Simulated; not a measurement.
# Mg4Si4Ce2, r2SCAN: a self-consistent calculation at fixed positions

Program: an electronic-structure code (development build), plane waves with its own PAW datasets. The cell matches entry 1528260 of the Crystallography Open Database, at 0.984 times its volume per atom.

## Input

Lengths are in Å, energies in eV and positions fractional. Keys for the starting density, mixing and convergence are left out.

```yaml
crystal:
  lattice:
    - [4.22735775, 4.22735775, 0.0]
    - [4.22735775, -4.22735775, 0.0]
    - [0.0, 0.0, 5.73428645]
  atoms:
    - { symbol: Mg, position: [0.25, 0.75, 0.5] }
    - { symbol: Mg, position: [0.75, 0.25, 0.5] }
    - { symbol: Mg, position: [0.25, 0.25, 0.5] }
    - { symbol: Mg, position: [0.75, 0.75, 0.5] }
    - { symbol: Si, position: [0.0, 0.5, 0.24] }
    - { symbol: Si, position: [0.5, 0.0, 0.24] }
    - { symbol: Si, position: [0.0, 0.5, 0.76] }
    - { symbol: Si, position: [0.5, 0.0, 0.76] }
    - { symbol: Ce, position: [0.0, 0.0, 0.0], spin: 1.0 }
    - { symbol: Ce, position: [0.5, 0.5, 0.0], spin: -1.0 }
kpoints:
  mp_grid: { grid: [3, 3, 3], shift: [0.0, 0.0, 0.5] }
magnetization:
  spin_polarized: true
scf:
  occupations: { method: fermi_dirac, width: 0.0377 }
hamiltonian:
  pseudopotentials: { kind: paw }
  xc: r2scan
basis:
  ecutwfc: 500
```

## Result

- Free energy: -23444.2608 eV per cell, -2344.4261 eV per atom (its zero depends on the PAW datasets)
- Energy extrapolated to zero smearing: -23444.2491 eV per cell
- Valence electrons: 80
- k-points at the start of the run: 6
- Spin: collinear
- Total spin moment of the cell: about 0.0 μB

Electrons near each atom are the smooth valence density's integral over a sphere (radii in Å: Mg 1.40, Si 1.40, Ce 1.40). The spheres may overlap, only waves up to 11 Å⁻¹ are summed, and the values aren't ionic charges. The spin moments are the program's own, from other spheres that don't overlap.

| Atom | Electrons | Spin moment, μB |
|---|---|---|
| Mg 1 | 9.23 | 0.00 |
| Mg 2 | 9.23 | 0.00 |
| Mg 3 | 9.23 | 0.00 |
| Mg 4 | 9.23 | 0.00 |
| Si 5 | 3.37 | 0.00 |
| Si 6 | 3.37 | 0.00 |
| Si 7 | 3.37 | 0.00 |
| Si 8 | 3.37 | 0.00 |
| Ce 9 | 9.25 | 0.87 |
| Ce 10 | 9.25 | -0.87 |

Long-wave Fourier components of the smooth valence density, as its integral over the cell times exp(-iG·r), in electrons:

| h k l | d, Å | Re | Im |
|---|---|---|---|
| 0 0 1 | 5.734 | -16.8 | 0.00 |
| 1 1 0 | 4.227 | 5.50 | 0.00 |
| 1 -1 0 | 4.227 | 5.50 | 0.00 |
| 1 1 1 | 3.403 | 10.7 | 0.00 |
| 1 1 -1 | 3.403 | 10.7 | 0.00 |
| 1 -1 1 | 3.403 | 10.7 | 0.00 |
| 1 -1 -1 | 3.403 | 10.7 | 0.00 |
| 0 2 0 | 2.989 | -15.2 | 0.00 |
| 2 0 0 | 2.989 | -15.2 | 0.00 |
| 0 0 2 | 2.867 | 32.0 | 0.00 |
| 0 2 1 | 2.651 | 34.0 | 0.00 |
| 0 2 -1 | 2.651 | 34.0 | 0.00 |
| 2 0 1 | 2.651 | 34.0 | 0.00 |
| 2 0 -1 | 2.651 | 34.0 | 0.00 |

This state isn't known to be the ground state. An open f shell has many self-consistent states, and a run often ends in a higher one.
